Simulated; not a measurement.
# In4As4Ca2, PBE: a self-consistent calculation at fixed positions

Program: an electronic-structure code (development build), plane waves with its own PAW datasets. The cell is a known structure type with other elements put in, then strained and with its atoms displaced. It was generated, and needn't be a real material.

## Input

Lengths are in Å, energies in eV and positions fractional. Keys for the starting density, mixing and convergence are left out.

```yaml
crystal:
  lattice:
    - [4.162705, -0.049011, 0.007854]
    - [-2.123797, 3.663495, -0.03216]
    - [0.033562, -0.139307, 17.989845]
  atoms:
    - { symbol: In, position: [0.332505, 0.686702, 0.180019] }
    - { symbol: In, position: [0.647698, 0.356398, 0.67168] }
    - { symbol: In, position: [0.353782, 0.663598, 0.330853] }
    - { symbol: In, position: [0.672594, 0.317446, 0.818926] }
    - { symbol: As, position: [0.247872, 0.59354, 0.597892] }
    - { symbol: As, position: [0.637398, 0.294524, 0.101408] }
    - { symbol: As, position: [0.327727, 0.665672, 0.903562] }
    - { symbol: As, position: [0.68468, 0.339288, 0.401693] }
    - { symbol: Ca, position: [0.018939, 0.990765, 0.006051] }
    - { symbol: Ca, position: [0.986256, 0.975697, 0.497247] }
kpoints:
  mp_grid: { grid: [5, 5, 1], shift: [0.5, 0.0, 0.0] }
magnetization:
  spin_polarized: false
scf:
  occupations: { method: fermi_dirac, width: 0.0831 }
  lower_state_search: "off"
hamiltonian:
  pseudopotentials: { kind: paw }
  xc: pbe
basis:
  ecutwfc: 420
```

## Result

- Free energy: -45454.8655 eV per cell, -4545.4866 eV per atom (its zero depends on the PAW datasets)
- Energy extrapolated to zero smearing: -45454.8607 eV per cell
- Valence electrons: 132
- k-points at the start of the run: 13
- Spin: not polarised

Electrons near each atom are the smooth valence density's integral over a sphere (radii in Å: In 1.40, As 1.40, Ca 1.40). The spheres may overlap, only waves up to 11 Å⁻¹ are summed, and the values aren't ionic charges.

| Atom | Electrons |
|---|---|
| In 1 | 11.43 |
| In 2 | 11.50 |
| In 3 | 11.48 |
| In 4 | 11.40 |
| As 5 | 14.16 |
| As 6 | 14.12 |
| As 7 | 14.04 |
| As 8 | 14.15 |
| Ca 9 | 8.46 |
| Ca 10 | 8.46 |

Long-wave Fourier components of the smooth valence density, as its integral over the cell times exp(-iG·r), in electrons:

| h k l | d, Å | Re | Im |
|---|---|---|---|
| 0 0 1 | 17.988 | -1.53 | -0.80 |
| 0 0 2 | 8.994 | 8.38 | -0.53 |
| 0 0 3 | 5.996 | 0.22 | -1.65 |
| 0 0 4 | 4.497 | -36.0 | 0.73 |
| 1 -1 0 | 3.650 | -28.5 | -1.69 |
| 0 1 0 | 3.638 | -28.5 | -2.43 |
| 0 0 5 | 3.598 | 3.70 | 0.77 |
| 1 -1 1 | 3.584 | 3.63 | 0.43 |
| 1 0 0 | 3.577 | -23.0 | -2.40 |
| 0 1 -1 | 3.576 | 1.41 | 5.72 |
| 1 -1 -1 | 3.569 | -6.41 | -1.06 |
| 0 1 1 | 3.555 | 13.0 | -3.61 |
| 1 0 -1 | 3.511 | -2.59 | -5.58 |
| 1 0 1 | 3.505 | -7.76 | 2.16 |

This state isn't known to be the ground state.
